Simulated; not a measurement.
# GaIr3N, PBE0: a self-consistent calculation at fixed positions

Program: an electronic-structure code (development build), plane waves with its own PAW datasets. The cell is a known structure type with other elements put in, at an estimated volume. It was generated, and needn't be a real material.

## Input

Lengths are in Å, energies in eV and positions fractional. Keys for the starting density, mixing and convergence are left out.

```yaml
crystal:
  lattice:
    - [3.955593, 0.0, 0.0]
    - [0.0, 3.955593, 0.0]
    - [0.0, 0.0, 3.955593]
  atoms:
    - { symbol: Ga, position: [0.0, 0.0, 0.0] }
    - { symbol: Ir, position: [0.0, 0.5, 0.5], spin: 1.0 }
    - { symbol: Ir, position: [0.5, 0.0, 0.5], spin: 1.0 }
    - { symbol: Ir, position: [0.5, 0.5, 0.0], spin: 1.0 }
    - { symbol: "N", position: [0.5, 0.5, 0.5] }
kpoints:
  mp_grid: { grid: [5, 5, 5], shift: [0, 0, 0] }
magnetization:
  spin_polarized: true
scf:
  occupations: { method: fermi_dirac }
hamiltonian:
  pseudopotentials: { kind: paw }
  xc: pbe0
basis:
  ecutwfc: 420
```

## Result

- Free energy: -39966.8961 eV per cell, -7993.3792 eV per atom (its zero depends on the PAW datasets)
- Energy extrapolated to zero smearing: -39966.8818 eV per cell
- Valence electrons: 69
- k-points at the start of the run: 10
- Spin: collinear
- Total spin moment of the cell: about 1.2 μB

Electrons near each atom are the smooth valence density's integral over a sphere (radii in Å: Ga 1.40, Ir 1.40, N 1.02). The spheres may overlap, only waves up to 11 Å⁻¹ are summed, and the values aren't ionic charges. The spin moments are the program's own, from other spheres that don't overlap.

| Atom | Electrons | Spin moment, μB |
|---|---|---|
| Ga 1 | 12.05 | -0.01 |
| Ir 2 | 16.52 | 0.27 |
| Ir 3 | 16.52 | 0.27 |
| Ir 4 | 16.52 | 0.27 |
| N 5 | 5.58 | 0.14 |

Long-wave Fourier components of the smooth valence density, as its integral over the cell times exp(-iG·r), in electrons:

| h k l | d, Å | Re | Im |
|---|---|---|---|
| 0 0 1 | 3.956 | -5.86 | 0.00 |
| 0 1 0 | 3.956 | -5.86 | 0.00 |
| 1 0 0 | 3.956 | -5.86 | 0.00 |
| 0 1 1 | 2.797 | 2.36 | 0.00 |
| 0 1 -1 | 2.797 | 2.36 | 0.00 |
| 1 0 1 | 2.797 | 2.36 | 0.00 |
| 1 0 -1 | 2.797 | 2.36 | 0.00 |
| 1 1 0 | 2.797 | 2.36 | 0.00 |
| 1 -1 0 | 2.797 | 2.36 | 0.00 |
| 1 1 1 | 2.284 | 26.5 | 0.00 |
| 1 1 -1 | 2.284 | 26.5 | 0.00 |
| 1 -1 1 | 2.284 | 26.5 | 0.00 |
| 1 -1 -1 | 2.284 | 26.5 | 0.00 |
| 0 0 2 | 1.978 | 25.7 | 0.00 |

This state isn't known to be the ground state.
